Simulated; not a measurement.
# Co2, PBE: a self-consistent calculation at fixed positions

Program: an electronic-structure code (development build), plane waves with its own PAW datasets. The cell is a known structure type with other elements put in, at an estimated volume. It was generated, and needn't be a real material.

## Input

Lengths are in Å, energies in eV and positions fractional. Keys for the starting density, mixing and convergence are left out.

```yaml
crystal:
  lattice:
    - [2.5190211, 0.0, 0.0]
    - [0.0, 2.5190211, 0.0]
    - [0.0, 0.0, 3.56243381]
  atoms:
    - { symbol: Co, position: [0.0, 0.0, 0.0], spin: 1.76, spin_axis: [0.0, 0.0, 1.0] }
    - { symbol: Co, position: [0.5, 0.5, 0.5], spin: 1.76, spin_axis: [0.86603, 0.0, -0.5] }
kpoints:
  mp_grid: { grid: [7, 7, 5], shift: [0.0, 0.0, 0.5] }
magnetization:
  noncollinear: true
  spin_orbit: false
scf:
  occupations: { method: fermi_dirac }
hamiltonian:
  pseudopotentials: { kind: paw }
  xc: pbe
basis:
  ecutwfc: 420
```

## Result

The moments were held by a constraint that the input above leaves out: spin_locking {"lock_directions": true}.

- Free energy: -10251.8793 eV per cell, -5125.9396 eV per atom (its zero depends on the PAW datasets)
- Energy extrapolated to zero smearing: -10251.8006 eV per cell
- Valence electrons: 34
- k-points at the start of the run: 30
- Spin: spinor wavefunctions, with every site's spin moment under 0.01 μB

Electrons near each atom are the smooth valence density's integral over a sphere (radii in Å: Co 1.39). The spheres may overlap, only waves up to 11 Å⁻¹ are summed, and the values aren't ionic charges.

| Atom | Electrons |
|---|---|
| Co 1 | 16.92 |
| Co 2 | 16.92 |

Long-wave Fourier components of the smooth valence density, as its integral over the cell times exp(-iG·r), in electrons:

| h k l | d, Å | Re | Im |
|---|---|---|---|
| 0 1 1 | 2.057 | 19.5 | 0.00 |
| 0 1 -1 | 2.057 | 19.5 | 0.00 |
| 1 0 1 | 2.057 | 19.5 | 0.00 |
| 1 0 -1 | 2.057 | 19.5 | 0.00 |
| 0 0 2 | 1.781 | 17.1 | 0.00 |
| 1 1 0 | 1.781 | 17.1 | 0.00 |
| 1 -1 0 | 1.781 | 17.1 | 0.00 |
| 1 1 2 | 1.260 | 11.0 | 0.00 |
| 1 1 -2 | 1.260 | 11.0 | 0.00 |
| 1 -1 2 | 1.260 | 11.0 | 0.00 |
| 1 -1 -2 | 1.260 | 11.0 | 0.00 |
| 0 2 0 | 1.260 | 11.0 | 0.00 |
| 2 0 0 | 1.260 | 11.0 | 0.00 |
| 0 1 3 | 1.074 | 8.17 | 0.00 |
